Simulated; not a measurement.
# Se4As4Sr4, PBE with spin-orbit coupling: a self-consistent calculation at fixed positions

Program: an electronic-structure code (development build), plane waves with its own PAW datasets. The cell is a known structure type with other elements put in, then strained and with its atoms displaced. It was generated, and needn't be a real material.

## Input

Lengths are in Å, energies in eV and positions fractional. Keys for the starting density, mixing and convergence are left out.

```yaml
crystal:
  lattice:
    - [4.15673, -0.001462, 0.010957]
    - [-0.001463, 4.177868, 0.003101]
    - [0.047905, 0.013554, 17.985519]
  atoms:
    - { symbol: Se, position: [0.296968, 0.703645, 0.174494] }
    - { symbol: Se, position: [0.221677, 0.681064, 0.674526] }
    - { symbol: Se, position: [0.666197, 0.314305, 0.797675] }
    - { symbol: Se, position: [0.730169, 0.292729, 0.324695] }
    - { symbol: As, position: [0.240992, 0.264462, 0.008954] }
    - { symbol: As, position: [0.284768, 0.220096, 0.515666] }
    - { symbol: As, position: [0.781145, 0.70846, 0.016382] }
    - { symbol: As, position: [0.822169, 0.778058, 0.519317] }
    - { symbol: Sr, position: [0.273636, 0.649237, 0.356741] }
    - { symbol: Sr, position: [0.231606, 0.823338, 0.860754] }
    - { symbol: Sr, position: [0.769631, 0.22735, 0.661429] }
    - { symbol: Sr, position: [0.719594, 0.291771, 0.12735] }
kpoints:
  mp_grid: { grid: [4, 4, 1], shift: [0.0, 0.5, 0.5] }
magnetization:
  noncollinear: true
  spin_orbit: true
scf:
  occupations: { method: fermi_dirac }
hamiltonian:
  pseudopotentials: { kind: paw_fr }
  xc: pbe
basis:
  ecutwfc: 420
```

## Result

- Free energy: -55489.1207 eV per cell, -4624.0934 eV per atom (its zero depends on the PAW datasets)
- Energy extrapolated to zero smearing: -55488.9810 eV per cell
- Valence electrons: 164
- k-points at the start of the run: 8
- Spin: spinor wavefunctions, with every site's spin moment under 0.01 μB

Electrons near each atom are the smooth valence density's integral over a sphere (radii in Å: Se 1.40, As 1.40, Sr 1.40). The spheres may overlap, only waves up to 11 Å⁻¹ are summed, and the values aren't ionic charges.

| Atom | Electrons |
|---|---|
| Se 1 | 15.01 |
| Se 2 | 15.02 |
| Se 3 | 15.15 |
| Se 4 | 15.12 |
| As 5 | 13.87 |
| As 6 | 13.75 |
| As 7 | 13.89 |
| As 8 | 13.73 |
| Sr 9 | 8.23 |
| Sr 10 | 8.03 |
| Sr 11 | 8.31 |
| Sr 12 | 8.31 |

Long-wave Fourier components of the smooth valence density, as its integral over the cell times exp(-iG·r), in electrons:

| h k l | d, Å | Re | Im |
|---|---|---|---|
| 0 0 1 | 17.985 | -0.56 | 3.00 |
| 0 0 2 | 8.993 | 8.39 | -14.1 |
| 0 0 3 | 5.995 | 5.98 | -8.38 |
| 0 0 4 | 4.496 | 14.4 | -17.6 |
| 0 1 0 | 4.178 | -19.4 | -2.50 |
| 1 0 0 | 4.157 | -4.66 | -2.05 |
| 0 1 1 | 4.071 | -3.39 | 6.03 |
| 0 1 -1 | 4.068 | -6.86 | -2.95 |
| 1 0 1 | 4.055 | -3.34 | 2.68 |
| 1 0 -1 | 4.045 | -4.21 | -4.22 |
| 0 1 2 | 3.791 | 27.1 | 4.63 |
| 0 1 -2 | 3.787 | -4.64 | 1.71 |
| 1 0 2 | 3.781 | -0.04 | -8.50 |
| 1 0 -2 | 3.765 | 24.0 | 0.69 |

This state isn't known to be the ground state.
